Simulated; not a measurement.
# Ge4Hf4, PBE: a self-consistent calculation at fixed positions

Program: an electronic-structure code (development build), plane waves with its own PAW datasets. The cell is a known structure type with other elements put in, at an estimated volume. It was generated, and needn't be a real material.

## Input

Lengths are in Å, energies in eV and positions fractional. Keys for the starting density, mixing and convergence are left out.

```yaml
crystal:
  lattice:
    - [5.262775, 0.0, 0.0]
    - [0.0, 5.262775, 0.0]
    - [0.0, 0.0, 5.262775]
  atoms:
    - { symbol: Ge, position: [0.845, 0.845, 0.845] }
    - { symbol: Ge, position: [0.655, 0.155, 0.345] }
    - { symbol: Ge, position: [0.345, 0.655, 0.155] }
    - { symbol: Ge, position: [0.155, 0.345, 0.655] }
    - { symbol: Hf, position: [0.155, 0.155, 0.155] }
    - { symbol: Hf, position: [0.345, 0.845, 0.655] }
    - { symbol: Hf, position: [0.655, 0.345, 0.845] }
    - { symbol: Hf, position: [0.845, 0.655, 0.345] }
kpoints:
  mp_grid: { grid: [4, 4, 4], shift: [0.5, 0.5, 0.5] }
magnetization:
  spin_polarized: false
scf:
  occupations: { method: gaussian, width: 0.274 }
  lower_state_search: "off"
hamiltonian:
  pseudopotentials: { kind: paw }
  xc: pbe
basis:
  ecutwfc: 420
```

## Result

- Free energy: -80068.8409 eV per cell, -10008.6051 eV per atom (its zero depends on the PAW datasets)
- Energy extrapolated to zero smearing: -80068.7152 eV per cell
- Valence electrons: 160
- k-points at the start of the run: 4
- Spin: not polarised

Electrons near each atom are the smooth valence density's integral over a sphere (radii in Å: Ge 1.40, Hf 1.40). The spheres may overlap, only waves up to 11 Å⁻¹ are summed, and the values aren't ionic charges.

| Atom | Electrons |
|---|---|
| Ge 1 | 13.15 |
| Ge 2 | 13.15 |
| Ge 3 | 13.15 |
| Ge 4 | 13.15 |
| Hf 5 | 24.03 |
| Hf 6 | 24.03 |
| Hf 7 | 24.03 |
| Hf 8 | 24.03 |

Long-wave Fourier components of the smooth valence density, as the integral over the cell of the density times exp(-iG·r), in electrons:

| h k l | d, Å | Re | Im |
|---|---|---|---|
| 0 1 1 | 3.721 | 0.00 | -16.5 |
| 0 1 -1 | 3.721 | 0.00 | -16.5 |
| 1 0 1 | 3.721 | 0.00 | -16.5 |
| 1 0 -1 | 3.721 | 0.00 | 16.5 |
| 1 1 0 | 3.721 | 0.00 | -16.5 |
| 1 -1 0 | 3.721 | 0.00 | -16.5 |
| 1 1 1 | 3.038 | 19.3 | 17.5 |
| 1 1 -1 | 3.038 | 19.3 | -17.5 |
| 1 -1 1 | 3.038 | 19.3 | -17.5 |
| 1 -1 -1 | 3.038 | 19.3 | 17.5 |
| 0 0 2 | 2.631 | -36.3 | 0.00 |
| 0 2 0 | 2.631 | -36.3 | 0.00 |
| 2 0 0 | 2.631 | -36.3 | 0.00 |
| 0 1 2 | 2.354 | 0.00 | -12.7 |

This state isn't known to be the ground state.
